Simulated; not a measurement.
# Ir2TaSb2, PBE: a self-consistent calculation at fixed positions

Program: an electronic-structure code (development build), plane waves with its own PAW datasets. The cell is a known structure type with other elements put in, at an estimated volume. It was generated, and needn't be a real material.

## Input

Lengths are in Å, energies in eV and positions fractional. Keys for the starting density, mixing and convergence are left out.

```yaml
crystal:
  lattice:
    - [0.0, 4.347635, 0.0]
    - [4.347635, 0.0, 0.0]
    - [2.173817, 2.173817, -5.25208]
  atoms:
    - { symbol: Ir, position: [0.75, 0.25, 0.5] }
    - { symbol: Ir, position: [0.25, 0.75, 0.5] }
    - { symbol: Ta, position: [0.0, 0.0, 0.0] }
    - { symbol: Sb, position: [0.375, 0.375, 0.25] }
    - { symbol: Sb, position: [0.625, 0.625, 0.75] }
kpoints:
  mp_grid: { grid: [5, 5, 4], shift: [0.5, 0.5, 0.0] }
magnetization:
  spin_polarized: false
scf:
  occupations: { method: fermi_dirac }
  lower_state_search: "off"
hamiltonian:
  pseudopotentials: { kind: paw }
  xc: pbe
basis:
  ecutwfc: 420
```

## Result

- Free energy: -46767.9960 eV per cell, -9353.5992 eV per atom (its zero depends on the PAW datasets)
- Energy extrapolated to zero smearing: -46767.8800 eV per cell
- Valence electrons: 77
- k-points at the start of the run: 33
- Spin: not polarised

Electrons near each atom are the smooth valence density's integral over a sphere (radii in Å: Ir 1.40, Ta 1.40, Sb 1.40). The spheres may overlap, only waves up to 11 Å⁻¹ are summed, and the values aren't ionic charges.

| Atom | Electrons |
|---|---|
| Ir 1 | 16.21 |
| Ir 2 | 16.21 |
| Ta 3 | 10.71 |
| Sb 4 | 13.56 |
| Sb 5 | 13.56 |

Long-wave Fourier components of the smooth valence density, as its integral over the cell times exp(-iG·r), in electrons:

| h k l | d, Å | Re | Im |
|---|---|---|---|
| 0 0 1 | 5.252 | -18.2 | 0.00 |
| 0 1 0 | 4.017 | -6.77 | 0.00 |
| 0 1 1 | 4.017 | -6.77 | 0.00 |
| 1 0 1 | 4.017 | -6.77 | 0.00 |
| 1 0 0 | 4.017 | -6.77 | 0.00 |
| 1 -1 0 | 3.074 | 4.15 | 0.00 |
| 1 1 1 | 3.074 | 4.15 | 0.00 |
| 0 1 2 | 2.727 | 17.2 | 0.00 |
| 0 1 -1 | 2.727 | 17.2 | 0.00 |
| 1 0 2 | 2.727 | 17.2 | 0.00 |
| 1 0 -1 | 2.727 | 17.2 | 0.00 |
| 1 1 2 | 2.653 | 23.0 | 0.00 |
| 1 -1 1 | 2.653 | 23.0 | 0.00 |
| 1 -1 -1 | 2.653 | 23.0 | 0.00 |

This state isn't known to be the ground state.
